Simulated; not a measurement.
# S4Na6Au2, a composed functional: a self-consistent calculation at fixed positions

Program: an electronic-structure code (development build), plane waves with its own PAW datasets. The cell is strained, with displaced atoms. It was generated, and needn't be a real material.

## Input

Lengths are in Å, energies in eV and positions fractional. Keys for the starting density, mixing and convergence are left out.

```yaml
crystal:
  lattice:
    - [3.846999, 2.237938, 5.603861]
    - [-3.827278, 2.252928, 5.5844]
    - [0.022842, -4.394648, 5.55603]
  atoms:
    - { symbol: S, position: [0.135971, 0.135085, 0.141106] }
    - { symbol: S, position: [0.358559, 0.356911, 0.372012] }
    - { symbol: S, position: [0.86384, 0.864246, 0.854727] }
    - { symbol: S, position: [0.634232, 0.650072, 0.632808] }
    - { symbol: Na, position: [0.968159, 0.520136, 0.248135] }
    - { symbol: Na, position: [0.25284, 0.975827, 0.526337] }
    - { symbol: Na, position: [0.538349, 0.254302, 0.961903] }
    - { symbol: Na, position: [0.027465, 0.47489, 0.756193] }
    - { symbol: Na, position: [0.741454, 0.036331, 0.476486] }
    - { symbol: Na, position: [0.463794, 0.751084, 0.037956] }
    - { symbol: Au, position: [0.013774, 0.98668, 0.987089] }
    - { symbol: Au, position: [0.499071, 0.511817, 0.491267] }
kpoints:
  mp_grid: { grid: [3, 3, 3], shift: [0.5, 0.5, 0.5] }
magnetization:
  spin_polarized: false
scf:
  occupations: { method: gaussian, width: 0.0249 }
  lower_state_search: "off"
hamiltonian:
  pseudopotentials: { kind: paw }
  xc: { exchange: r2scan, correlation: pbe }
basis:
  ecutwfc: 500
```

## Result

- Free energy: -38891.3387 eV per cell, -3240.9449 eV per atom (its zero depends on the PAW datasets)
- Energy extrapolated to zero smearing: -38891.3387 eV per cell
- Valence electrons: 116
- k-points at the start of the run: 14
- Spin: not polarised

Electrons near each atom are the smooth valence density's integral over a sphere (radii in Å: S 1.32, Na 1.40, Au 1.40). The spheres may overlap, only waves up to 11 Å⁻¹ are summed, and the values aren't ionic charges.

| Atom | Electrons |
|---|---|
| S 1 | 5.39 |
| S 2 | 5.42 |
| S 3 | 5.46 |
| S 4 | 5.42 |
| Na 5 | 8.25 |
| Na 6 | 8.28 |
| Na 7 | 8.22 |
| Na 8 | 8.25 |
| Na 9 | 8.26 |
| Na 10 | 8.25 |
| Au 11 | 18.00 |
| Au 12 | 18.00 |

Long-wave Fourier components of the smooth valence density, as the integral over the cell of the density times exp(-iG·r), in electrons:

| h k l | d, Å | Re | Im |
|---|---|---|---|
| 1 0 0 | 6.188 | -0.39 | -1.41 |
| 0 1 0 | 6.188 | 0.27 | 1.96 |
| 0 0 1 | 6.148 | -0.53 | 0.76 |
| 1 1 1 | 5.581 | -1.02 | 1.21 |
| 1 1 0 | 5.231 | 19.2 | -1.76 |
| 1 0 1 | 5.207 | 19.8 | 0.97 |
| 0 1 1 | 5.173 | 18.1 | 3.02 |
| 0 1 -1 | 3.841 | 23.2 | -1.52 |
| 1 -1 0 | 3.837 | 22.5 | -1.13 |
| 1 0 -1 | 3.828 | 25.7 | -2.87 |
| 2 1 1 | 3.556 | 20.7 | -0.58 |
| 1 2 1 | 3.546 | 23.8 | 0.68 |
| 1 1 2 | 3.523 | 21.8 | 2.90 |
| 1 1 -1 | 3.264 | 3.23 | 0.29 |

This state isn't known to be the ground state.
